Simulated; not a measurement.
# F4Cr2Sr2, LDA +U: a self-consistent calculation at fixed positions

Program: an electronic-structure code (development build), plane waves with its own PAW datasets. The cell is a known structure type with other elements put in, at an estimated volume. It was generated, and needn't be a real material.

## Input

Lengths are in Å, energies in eV and positions fractional. Keys for the starting density, mixing and convergence are left out.

```yaml
crystal:
  lattice:
    - [3.68545915, 0.0, 0.0]
    - [1.84272958, -8.41867453, 0.0]
    - [0.0, 0.0, -4.00736972]
  atoms:
    - { symbol: F, position: [0.942, 0.116, 0.75] }
    - { symbol: F, position: [0.058, 0.884, 0.25] }
    - { symbol: F, position: [0.181, 0.638, 0.75] }
    - { symbol: F, position: [0.819, 0.362, 0.25] }
    - { symbol: Cr, position: [0.062, 0.876, 0.75], spin: 3, spin_axis: [1.0, 0.0, 0.0] }
    - { symbol: Cr, position: [0.938, 0.124, 0.25], spin: 3, spin_axis: [-0.5, 0.86602, 0.0] }
    - { symbol: Sr, position: [0.32, 0.36, 0.75] }
    - { symbol: Sr, position: [0.68, 0.64, 0.25] }
kpoints:
  mp_grid: { grid: [5, 2, 5], shift: [0.5, 0.5, 0.5] }
magnetization:
  noncollinear: true
  spin_orbit: false
scf:
  occupations: { method: gaussian, width: 0.1667 }
hamiltonian:
  pseudopotentials: { kind: paw }
  xc: lda
  hubbard:
    projectors: all-electron-ortho-atomic
    sites: [{ species: Cr, l: d, u_eff: 1.95 }]
basis:
  ecutwfc: 420
```

## Result

- Free energy: -16709.1442 eV per cell, -2088.6430 eV per atom (its zero depends on the PAW datasets)
- Energy extrapolated to zero smearing: -16709.1115 eV per cell
- Valence electrons: 76
- k-points at the start of the run: 25
- Spin: spinor wavefunctions
- Total spin moment of the cell: about (0.0, 0.0, 0.0) μB

Electrons near each atom are the smooth valence density's integral over a sphere (radii in Å: F 0.96, Cr 1.40, Sr 1.40). The spheres may overlap, only waves up to 11 Å⁻¹ are summed, and the values aren't ionic charges. The spin moments are the program's own, under a smooth weight round each atom that overlaps its neighbours', so an atom can show some of a neighbour's spin and they needn't add up to the total.

| Atom | Electrons | Spin moment (x, y, z), μB |
|---|---|---|
| F 1 | 6.76 | -0.17, 0.10, 0.00 |
| F 2 | 6.76 | 0.17, -0.10, 0.00 |
| F 3 | 6.72 | 0.15, -0.09, 0.00 |
| F 4 | 6.72 | -0.15, 0.09, 0.00 |
| Cr 5 | 13.58 | 2.90, -1.68, 0.00 |
| Cr 6 | 13.58 | -2.90, 1.68, 0.00 |
| Sr 7 | 8.17 | 0.01, -0.01, 0.00 |
| Sr 8 | 8.17 | -0.01, 0.01, 0.00 |

Eigenvalues of the Hubbard occupation matrices (spin and orbital together):

- Cr 5 3d: 0.03 0.04 0.06 0.10 0.22 0.60 0.88 0.98 0.99 0.99
- Cr 6 3d: 0.03 0.04 0.06 0.10 0.22 0.60 0.88 0.98 0.99 0.99

Long-wave Fourier components of the smooth valence density, as its integral over the cell times exp(-iG·r), in electrons:

| h k l | d, Å | Re | Im |
|---|---|---|---|
| 0 1 0 | 8.419 | 8.89 | 0.00 |
| 0 2 0 | 4.209 | -2.73 | 0.00 |
| 0 1 1 | 3.618 | -7.35 | 0.00 |
| 0 1 -1 | 3.618 | 7.35 | 0.00 |
| 1 1 0 | 3.600 | 30.1 | 0.00 |
| 1 0 0 | 3.600 | 30.1 | 0.00 |
| 1 2 0 | 3.081 | 11.1 | 0.00 |
| 1 -1 0 | 3.081 | 11.1 | 0.00 |
| 0 2 1 | 2.902 | -6.32 | 0.00 |
| 0 2 -1 | 2.902 | 6.32 | 0.00 |
| 0 3 0 | 2.806 | -2.37 | 0.00 |
| 1 1 1 | 2.678 | -19.4 | 0.00 |
| 1 1 -1 | 2.678 | 19.4 | 0.00 |
| 1 0 1 | 2.678 | 19.4 | 0.00 |

This state isn't known to be the ground state.
